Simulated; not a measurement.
# O8Ta2Y2, a composed functional: a self-consistent calculation at fixed positions

Program: an electronic-structure code (development build), plane waves with its own PAW datasets. The cell is disordered. It was generated, and needn't be a real material.

## Input

Lengths are in Å, energies in eV and positions fractional. Keys for the starting density, mixing and convergence are left out.

```yaml
crystal:
  lattice:
    - [5.578575, 0.222033, -0.604619]
    - [-0.014911, 5.677041, 0.786472]
    - [0.410346, 0.282966, 5.049967]
  atoms:
    - { symbol: O, position: [0.426694, 0.122951, 0.15163] }
    - { symbol: O, position: [0.203159, 0.922193, 0.158068] }
    - { symbol: O, position: [0.551804, 0.849857, 0.107911] }
    - { symbol: O, position: [0.430704, 0.391573, 0.553091] }
    - { symbol: Ta, position: [0.277499, 0.520677, 0.106466] }
    - { symbol: Ta, position: [0.837704, 0.070568, 0.303886] }
    - { symbol: "Y", position: [0.328298, 0.961214, 0.630245] }
    - { symbol: "Y", position: [0.941588, 0.496425, 0.602561] }
    - { symbol: O, position: [0.560556, 0.240267, 0.856468] }
    - { symbol: O, position: [0.695028, 0.558926, 0.169109] }
    - { symbol: O, position: [0.543021, 0.662389, 0.414922] }
    - { symbol: O, position: [0.977385, 0.902689, 0.929233] }
kpoints:
  mp_grid: { grid: [3, 3, 4], shift: [0.5, 0.0, 0.5] }
magnetization:
  spin_polarized: false
scf:
  occupations: { method: fermi_dirac, width: 0.0133 }
  lower_state_search: "off"
hamiltonian:
  pseudopotentials: { kind: paw }
  xc:
    exchange: { pbe: { weight: 1.0, kappa: 0.553, mu: 0.1169 } }
    correlation: pbe
basis:
  ecutwfc: 420
```

## Result

- Free energy: -31565.3469 eV per cell, -2630.4456 eV per atom (its zero depends on the PAW datasets)
- Energy extrapolated to zero smearing: -31565.3439 eV per cell
- Valence electrons: 96
- k-points at the start of the run: 18
- Spin: not polarised

Electrons near each atom are the smooth valence density's integral over a sphere (radii in Å: O 0.95, Ta 1.40, Y 1.40). The spheres may overlap, only waves up to 11 Å⁻¹ are summed, and the values aren't ionic charges.

| Atom | Electrons |
|---|---|
| O 1 | 5.56 |
| O 2 | 5.53 |
| O 3 | 5.53 |
| O 4 | 5.48 |
| Ta 5 | 10.82 |
| Ta 6 | 10.77 |
| Y 7 | 8.87 |
| Y 8 | 8.83 |
| O 9 | 5.45 |
| O 10 | 5.45 |
| O 11 | 5.54 |
| O 12 | 5.41 |

Long-wave Fourier components of the smooth valence density, as the integral over the cell of the density times exp(-iG·r), in electrons:

| h k l | d, Å | Re | Im |
|---|---|---|---|
| 0 1 0 | 5.623 | 3.36 | 2.73 |
| 1 0 0 | 5.612 | -12.5 | -4.56 |
| 0 0 1 | 4.978 | 3.82 | -15.8 |
| 0 1 1 | 4.144 | 11.1 | -0.22 |
| 1 1 0 | 4.027 | 4.94 | 1.45 |
| 1 -1 0 | 3.920 | 0.34 | -3.73 |
| 1 0 -1 | 3.780 | -4.94 | -8.36 |
| 1 0 1 | 3.671 | 1.59 | 0.41 |
| 0 1 -1 | 3.416 | 1.20 | 6.06 |
| 1 -1 -1 | 3.341 | -12.6 | 5.38 |
| 1 1 1 | 3.326 | -0.24 | 4.60 |
| 1 1 -1 | 2.966 | 4.80 | 13.0 |
| 1 -1 1 | 2.872 | 12.7 | -7.71 |
| 0 2 0 | 2.812 | 19.1 | 0.70 |

This state isn't known to be the ground state.
